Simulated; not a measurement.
# Fe2O4Tl2, a composed functional: a self-consistent calculation at fixed positions

Program: an electronic-structure code (development build), plane waves with its own PAW datasets. The cell is strained, with displaced atoms. It was generated, and needn't be a real material.

## Input

Lengths are in Å, energies in eV and positions fractional. Keys for the starting density, mixing and convergence are left out.

```yaml
crystal:
  lattice:
    - [5.483524, 0.004131, -0.021779]
    - [-2.738184, 4.806853, 0.048708]
    - [-0.021505, -3.167608, 4.796738]
  atoms:
    - { symbol: Fe, position: [0.367235, 0.707963, 0.09852] }
    - { symbol: Fe, position: [0.657783, 0.266447, 0.862939] }
    - { symbol: O, position: [0.495683, 0.994446, 0.523553] }
    - { symbol: O, position: [0.498223, 0.970472, 0.945961] }
    - { symbol: O, position: [0.001575, 0.496641, 0.963194] }
    - { symbol: O, position: [0.53429, 0.523598, 0.031509] }
    - { symbol: Tl, position: [0.136971, 0.257395, 0.37074] }
    - { symbol: Tl, position: [0.881096, 0.786796, 0.656068] }
kpoints:
  mp_grid: { grid: [4, 5, 4], shift: [0.5, 0.5, 0.0] }
magnetization:
  spin_polarized: false
scf:
  occupations: { method: cold, width: 0.0486 }
  lower_state_search: "off"
hamiltonian:
  pseudopotentials: { kind: paw }
  xc: { exchange: { rpw86: 0.14, rpbe: 0.86 }, correlation: lda }
basis:
  ecutwfc: 420
```

## Result

- Free energy: -34466.7979 eV per cell, -4308.3497 eV per atom (its zero depends on the PAW datasets)
- Energy extrapolated to zero smearing: -34466.7983 eV per cell
- Valence electrons: 82
- k-points at the start of the run: 40
- Spin: not polarised

Electrons near each atom are the smooth valence density's integral over a sphere (radii in Å: Fe 1.40, O 0.95, Tl 1.40). The spheres may overlap, only waves up to 11 Å⁻¹ are summed, and the values aren't ionic charges.

| Atom | Electrons |
|---|---|
| Fe 1 | 17.62 |
| Fe 2 | 18.79 |
| O 3 | 5.73 |
| O 4 | 5.72 |
| O 5 | 6.00 |
| O 6 | 5.88 |
| Tl 7 | 11.17 |
| Tl 8 | 11.18 |

Long-wave Fourier components of the smooth valence density, as its integral over the cell times exp(-iG·r), in electrons:

| h k l | d, Å | Re | Im |
|---|---|---|---|
| 0 0 1 | 4.821 | 18.2 | 6.24 |
| 1 -1 0 | 4.542 | -13.6 | 4.88 |
| 0 1 -1 | 4.542 | -18.3 | -0.81 |
| 1 0 0 | 4.529 | -13.9 | 1.38 |
| 0 1 0 | 4.034 | -3.04 | 1.26 |
| 1 0 -1 | 3.978 | 4.35 | 1.05 |
| 1 -1 1 | 3.950 | 0.23 | -3.98 |
| 1 -1 -1 | 2.900 | -33.5 | 8.51 |
| 1 0 1 | 2.882 | -34.4 | 1.61 |
| 0 1 -2 | 2.868 | -34.8 | 3.28 |
| 1 1 -1 | 2.769 | 33.3 | -2.16 |
| 1 -2 1 | 2.765 | 33.3 | -0.27 |
| 2 -1 0 | 2.742 | 33.5 | -4.00 |
| 0 1 1 | 2.496 | -6.68 | 6.89 |

This state isn't known to be the ground state.
